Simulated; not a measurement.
# Sn4Ni12, r2SCAN: a self-consistent calculation at fixed positions

Program: an electronic-structure code (development build), plane waves with its own PAW datasets. The cell is a slab in vacuum. It was generated, and needn't be a real material.

## Input

Lengths are in Å, energies in eV and positions fractional. Keys for the starting density, mixing and convergence are left out.

```yaml
crystal:
  lattice:
    - [5.399166, 0.0, 0.0]
    - [2.501457, 4.586538, 0.0]
    - [0.0, 0.0, 23.72508651]
  atoms:
    - { symbol: Sn, position: [0.315076, 0.329221, 0.44270996] }
    - { symbol: Sn, position: [0.337669, 0.30885, 0.63136771] }
    - { symbol: Sn, position: [0.655539, 0.663424, 0.36334928] }
    - { symbol: Sn, position: [0.66004, 0.6583, 0.54633431] }
    - { symbol: Ni, position: [0.840847, 0.816345, 0.4432228] }
    - { symbol: Ni, position: [0.800503, 0.848579, 0.64172944] }
    - { symbol: Ni, position: [0.165679, 0.651773, 0.35827056] }
    - { symbol: Ni, position: [0.142955, 0.660613, 0.53340138] }
    - { symbol: Ni, position: [0.310079, 0.836855, 0.44596051] }
    - { symbol: Ni, position: [0.343942, 0.823403, 0.63219119] }
    - { symbol: Ni, position: [0.1891, 0.129366, 0.36583722] }
    - { symbol: Ni, position: [0.148459, 0.164817, 0.53889289] }
    - { symbol: Ni, position: [0.810225, 0.30501, 0.45092658] }
    - { symbol: Ni, position: [0.827202, 0.308378, 0.62918621] }
    - { symbol: Ni, position: [0.682059, 0.137086, 0.35843218] }
    - { symbol: Ni, position: [0.69032, 0.154674, 0.53657777] }
kpoints:
  mp_grid: { grid: [4, 4, 1], shift: [0.0, 0.0, 0.0] }
magnetization:
  spin_polarized: false
scf:
  occupations: { method: fermi_dirac, width: 0.0119 }
  lower_state_search: "off"
hamiltonian:
  pseudopotentials: { kind: paw }
  xc: r2scan
efield:
  axis: 3
  dipole_correction: true
basis:
  ecutwfc: 500
```

## Result

- Free energy: -94293.0454 eV per cell, -5893.3153 eV per atom (its zero depends on the PAW datasets)
- Energy extrapolated to zero smearing: -94293.0424 eV per cell
- Valence electrons: 272
- k-points at the start of the run: 10
- Spin: not polarised

Electrons near each atom are the smooth valence density's integral over a sphere (radii in Å: Sn 1.40, Ni 1.38). The spheres may overlap, only waves up to 11 Å⁻¹ are summed, and the values aren't ionic charges.

| Atom | Electrons |
|---|---|
| Sn 1 | 12.59 |
| Sn 2 | 12.35 |
| Sn 3 | 12.51 |
| Sn 4 | 12.44 |
| Ni 5 | 17.84 |
| Ni 6 | 17.43 |
| Ni 7 | 17.62 |
| Ni 8 | 17.67 |
| Ni 9 | 17.86 |
| Ni 10 | 17.54 |
| Ni 11 | 17.76 |
| Ni 12 | 17.71 |
| Ni 13 | 17.79 |
| Ni 14 | 17.58 |
| Ni 15 | 17.58 |
| Ni 16 | 17.73 |

Long-wave Fourier components of the smooth valence density, as its integral over the cell times exp(-iG·r), in electrons:

| h k l | d, Å | Re | Im |
|---|---|---|---|
| 0 0 1 | 23.725 | -218 | -7.79 |
| 0 0 2 | 11.863 | 91.6 | 10.5 |
| 0 0 3 | 7.908 | 25.7 | -7.50 |
| 0 0 4 | 5.931 | -69.6 | 2.58 |
| 0 0 5 | 4.745 | 35.1 | 0.35 |
| 1 0 0 | 4.740 | 11.2 | 3.89 |
| 1 0 1 | 4.648 | -19.7 | -4.95 |
| 1 0 -1 | 4.648 | -2.42 | -0.13 |
| 0 1 0 | 4.587 | 20.0 | 0.25 |
| 1 1 0 | 4.564 | 14.1 | 2.48 |
| 0 1 1 | 4.503 | -15.6 | 0.85 |
| 0 1 -1 | 4.503 | -14.2 | 1.71 |
| 1 1 1 | 4.482 | -5.34 | -2.39 |
| 1 1 -1 | 4.482 | -19.9 | 0.84 |

This state isn't known to be the ground state.
